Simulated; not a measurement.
# Cu2SnZnS4, PBE: a self-consistent calculation at fixed positions

Program: an electronic-structure code (development build), plane waves with its own PAW datasets. The cell is a crystal's, with a point defect. It was generated, and needn't be a real material.

## Input

Lengths are in Å, energies in eV and positions fractional. Keys for the starting density, mixing and convergence are left out.

```yaml
crystal:
  lattice:
    - [-0.045753, 5.505641, 0.056898]
    - [5.468505, -0.045753, -0.005367]
    - [2.716733, 2.673144, -5.591519]
  atoms:
    - { symbol: Cu, position: [0.985856, 0.006575, 0.016254] }
    - { symbol: Sn, position: [0.754689, 0.186868, 0.528859] }
    - { symbol: Zn, position: [0.286552, 0.758949, 0.435006] }
    - { symbol: Cu, position: [0.461841, 0.461497, 0.980626] }
    - { symbol: S, position: [0.343864, 0.95427, 0.714926] }
    - { symbol: S, position: [0.093291, 0.100957, 0.2606] }
    - { symbol: S, position: [0.921643, 0.404703, 0.728876] }
    - { symbol: S, position: [0.533197, 0.625428, 0.23212] }
kpoints:
  mp_grid: { grid: [4, 4, 3], shift: [0.5, 0.0, 0.5] }
magnetization:
  spin_polarized: false
scf:
  occupations: { method: cold, width: 0.2001 }
  lower_state_search: "off"
hamiltonian:
  pseudopotentials: { kind: paw }
  xc: pbe
basis:
  ecutwfc: 420
```

## Result

- Free energy: -26202.1408 eV per cell, -3275.2676 eV per atom (its zero depends on the PAW datasets)
- Energy extrapolated to zero smearing: -26202.1408 eV per cell
- Valence electrons: 88
- k-points at the start of the run: 24
- Spin: not polarised

Electrons near each atom are the smooth valence density's integral over a sphere (radii in Å: Cu 1.40, Sn 1.40, Zn 1.40, S 1.32). The spheres may overlap, only waves up to 11 Å⁻¹ are summed, and the values aren't ionic charges.

| Atom | Electrons |
|---|---|
| Cu 1 | 18.55 |
| Sn 2 | 12.46 |
| Zn 3 | 11.88 |
| Cu 4 | 18.31 |
| S 5 | 5.47 |
| S 6 | 5.62 |
| S 7 | 5.33 |
| S 8 | 5.59 |

Long-wave Fourier components of the smooth valence density, as its integral over the cell times exp(-iG·r), in electrons:

| h k l | d, Å | Re | Im |
|---|---|---|---|
| 0 0 1 | 5.616 | 12.1 | -1.97 |
| 1 0 0 | 4.983 | -0.92 | -4.67 |
| 0 1 1 | 4.920 | 2.95 | -6.67 |
| 0 1 0 | 4.913 | 6.23 | -5.34 |
| 1 0 1 | 4.903 | -3.71 | -3.90 |
| 1 -1 0 | 3.912 | 14.1 | 8.00 |
| 1 1 1 | 3.847 | 11.1 | 0.31 |
| 1 -1 -1 | 3.234 | 42.7 | 5.96 |
| 1 1 0 | 3.194 | 44.7 | -2.35 |
| 1 -1 1 | 3.187 | 49.3 | -10.4 |
| 1 1 2 | 3.155 | 39.2 | 22.4 |
| 1 0 -1 | 3.126 | 5.76 | -1.02 |
| 0 1 2 | 3.092 | -4.27 | -11.9 |
| 0 1 -1 | 3.087 | -10.1 | -1.25 |

This state isn't known to be the ground state.
